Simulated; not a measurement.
# Bi2Cd2Br2Se4, r2SCAN: a self-consistent calculation at fixed positions

Program: an electronic-structure code (development build), plane waves with its own PAW datasets. The cell is a known structure type with other elements put in, then strained and with its atoms displaced. It was generated, and needn't be a real material.

## Input

Lengths are in Å, energies in eV and positions fractional. Keys for the starting density, mixing and convergence are left out.

```yaml
crystal:
  lattice:
    - [0.021285, 3.97573, 0.043142]
    - [6.714946, -1.953187, -0.008187]
    - [0.134194, -0.104094, -9.901322]
  atoms:
    - { symbol: Bi, position: [0.397558, 0.567973, 0.311452] }
    - { symbol: Bi, position: [0.762992, 0.407734, 0.655149] }
    - { symbol: Cd, position: [0.024639, 0.019926, 0.493996] }
    - { symbol: Cd, position: [0.012793, 0.006848, 0.978612] }
    - { symbol: Br, position: [0.359337, 0.736496, 0.932371] }
    - { symbol: Br, position: [0.653108, 0.307422, 0.080375] }
    - { symbol: Se, position: [0.866121, 0.787784, 0.255635] }
    - { symbol: Se, position: [0.071202, 0.172289, 0.750243] }
    - { symbol: Se, position: [0.315115, 0.706103, 0.539376] }
    - { symbol: Se, position: [0.617779, 0.249073, 0.471607] }
kpoints:
  mp_grid: { grid: [5, 3, 2], shift: [0.5, 0.0, 0.0] }
magnetization:
  spin_polarized: false
scf:
  occupations: { method: fermi_dirac }
  lower_state_search: "off"
hamiltonian:
  pseudopotentials: { kind: paw }
  xc: r2scan
basis:
  ecutwfc: 500
```

## Result

- Free energy: -68856.5807 eV per cell, -6885.6581 eV per atom (its zero depends on the PAW datasets)
- Energy extrapolated to zero smearing: -68856.5806 eV per cell
- Valence electrons: 148
- k-points at the start of the run: 16
- Spin: not polarised

Electrons near each atom are the smooth valence density's integral over a sphere (radii in Å: Bi 1.40, Cd 1.40, Br 1.40, Se 1.40). The spheres may overlap, only waves up to 11 Å⁻¹ are summed, and the values aren't ionic charges.

| Atom | Electrons |
|---|---|
| Bi 1 | 13.17 |
| Bi 2 | 13.24 |
| Cd 3 | 18.79 |
| Cd 4 | 18.58 |
| Br 5 | 6.09 |
| Br 6 | 6.06 |
| Se 7 | 15.52 |
| Se 8 | 15.26 |
| Se 9 | 15.19 |
| Se 10 | 15.74 |

Long-wave Fourier components of the smooth valence density, as its integral over the cell times exp(-iG·r), in electrons:

| h k l | d, Å | Re | Im |
|---|---|---|---|
| 0 0 1 | 9.900 | -32.1 | 1.09 |
| 0 1 0 | 6.725 | 17.5 | -3.64 |
| 0 1 1 | 5.593 | 36.7 | 10.5 |
| 0 1 -1 | 5.533 | -14.5 | -2.73 |
| 0 0 2 | 4.950 | 24.3 | 1.89 |
| 0 1 2 | 4.009 | 22.3 | 4.61 |
| 0 1 -2 | 3.964 | 32.0 | -14.6 |
| 1 0 0 | 3.823 | 23.9 | 1.38 |
| 1 -1 0 | 3.801 | 26.9 | -0.42 |
| 1 0 -1 | 3.587 | 3.00 | -11.7 |
| 1 -1 -1 | 3.577 | 19.0 | 11.3 |
| 1 0 1 | 3.546 | 19.7 | 12.6 |
| 1 -1 1 | 3.520 | 8.43 | -6.91 |
| 0 2 0 | 3.362 | -7.21 | -12.3 |

This state isn't known to be the ground state.
